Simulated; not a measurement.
# InPd, PBEsol: a self-consistent calculation at fixed positions

Program: an electronic-structure code (development build), plane waves with its own PAW datasets. The cell is a known structure type with other elements put in, at an estimated volume. It was generated, and needn't be a real material.

## Input

Lengths are in Å, energies in eV and positions fractional. Keys for the starting density, mixing and convergence are left out.

```yaml
crystal:
  lattice:
    - [3.469905, 0.0, 0.0]
    - [0.0, 3.469905, 0.0]
    - [0.0, 0.0, 3.469905]
  atoms:
    - { symbol: In, position: [0.0, 0.0, 0.0] }
    - { symbol: Pd, position: [0.5, 0.5, 0.5] }
kpoints:
  mp_grid: { grid: [5, 5, 5], shift: [0.5, 0.5, 0.5] }
magnetization:
  spin_polarized: false
scf:
  occupations: { method: fermi_dirac }
  lower_state_search: "off"
hamiltonian:
  pseudopotentials: { kind: paw }
  xc: pbesol
basis:
  ecutwfc: 420
```

## Result

- Free energy: -12432.6702 eV per cell, -6216.3351 eV per atom (its zero depends on the PAW datasets)
- Energy extrapolated to zero smearing: -12432.6518 eV per cell
- Valence electrons: 31
- k-points at the start of the run: 10
- Spin: not polarised

Electrons near each atom are the smooth valence density's integral over a sphere (radii in Å: In 1.40, Pd 1.40). The spheres may overlap, only waves up to 11 Å⁻¹ are summed, and the values aren't ionic charges.

| Atom | Electrons |
|---|---|
| In 1 | 11.35 |
| Pd 2 | 17.09 |

Long-wave Fourier components of the smooth valence density, as its integral over the cell times exp(-iG·r), in electrons:

| h k l | d, Å | Re | Im |
|---|---|---|---|
| 0 0 1 | 3.470 | -4.47 | 0.00 |
| 0 1 0 | 3.470 | -4.47 | 0.00 |
| 1 0 0 | 3.470 | -4.47 | 0.00 |
| 0 1 1 | 2.454 | 15.8 | 0.00 |
| 0 1 -1 | 2.454 | 15.8 | 0.00 |
| 1 0 1 | 2.454 | 15.8 | 0.00 |
| 1 0 -1 | 2.454 | 15.8 | 0.00 |
| 1 1 0 | 2.454 | 15.8 | 0.00 |
| 1 -1 0 | 2.454 | 15.8 | 0.00 |
| 1 1 1 | 2.003 | -2.65 | 0.00 |
| 1 1 -1 | 2.003 | -2.65 | 0.00 |
| 1 -1 1 | 2.003 | -2.65 | 0.00 |
| 1 -1 -1 | 2.003 | -2.65 | 0.00 |
| 0 0 2 | 1.735 | 9.64 | 0.00 |

This state isn't known to be the ground state.
